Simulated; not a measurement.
# IrSiTb2, PBE: a self-consistent calculation at fixed positions

Program: an electronic-structure code (development build), plane waves with its own PAW datasets. The system is an isolated atom, molecule or cluster in a periodic box.

## Input

Lengths are in Å, energies in eV and positions fractional. Keys for the starting density, mixing and convergence are left out.

```yaml
crystal:
  lattice:
    - [15.729057, 0.0, 0.0]
    - [0.0, 15.729057, 0.0]
    - [0.0, 0.0, 15.729057]
  atoms:
    - { symbol: Ir, position: [0.5, 0.5, 0.5] }
    - { symbol: Si, position: [0.449971943, 0.5, 0.377184393] }
    - { symbol: Tb, position: [0.574080007, 0.634153391, 0.386271328] }
    - { symbol: Tb, position: [0.56568369, 0.5, 0.678094462] }
kpoints:
  mp_grid: { grid: [1, 1, 1], shift: [0.0, 0.0, 0.0] }
magnetization:
  spin_polarized: false
scf:
  occupations: { method: fermi_dirac, width: 0.0941 }
  lower_state_search: "off"
hamiltonian:
  pseudopotentials: { kind: paw }
  xc: pbe
basis:
  ecutwfc: 420
```

## Result

- Free energy: -32441.4055 eV per cell, -8110.3514 eV per atom (its zero depends on the PAW datasets)
- Energy extrapolated to zero smearing: -32440.4907 eV per cell
- Valence electrons: 59
- k-points at the start of the run: 1
- Spin: not polarised

Electrons near each atom are the smooth valence density's integral over a sphere (radii in Å: Ir 1.40, Si 1.40, Tb 1.40). The spheres may overlap, only waves up to 11 Å⁻¹ are summed, and the values aren't ionic charges.

| Atom | Electrons |
|---|---|
| Ir 1 | 15.97 |
| Si 2 | 3.52 |
| Tb 3 | 16.82 |
| Tb 4 | 16.77 |

Long-wave Fourier components of the smooth valence density, as its integral over the cell times exp(-iG·r), in electrons:

| h k l | d, Å | Re | Im |
|---|---|---|---|
| 0 0 1 | 15.729 | -41.6 | 1.81 |
| 0 1 0 | 15.729 | -51.4 | 13.6 |
| 1 0 0 | 15.729 | -53.8 | 14.3 |
| 0 1 1 | 11.122 | 44.8 | -15.8 |
| 0 1 -1 | 11.122 | 27.5 | -4.37 |
| 1 0 1 | 11.122 | 36.3 | -10.2 |
| 1 0 -1 | 11.122 | 40.4 | -6.55 |
| 1 1 0 | 11.122 | 41.2 | -23.3 |
| 1 -1 0 | 11.122 | 53.2 | 0.56 |
| 1 1 1 | 9.081 | -33.0 | 24.0 |
| 1 1 -1 | 9.081 | -25.2 | 6.02 |
| 1 -1 1 | 9.081 | -26.7 | -1.17 |
| 1 -1 -1 | 9.081 | -49.3 | -4.00 |
| 0 0 2 | 7.864 | 8.00 | 6.82 |

This state isn't known to be the ground state.
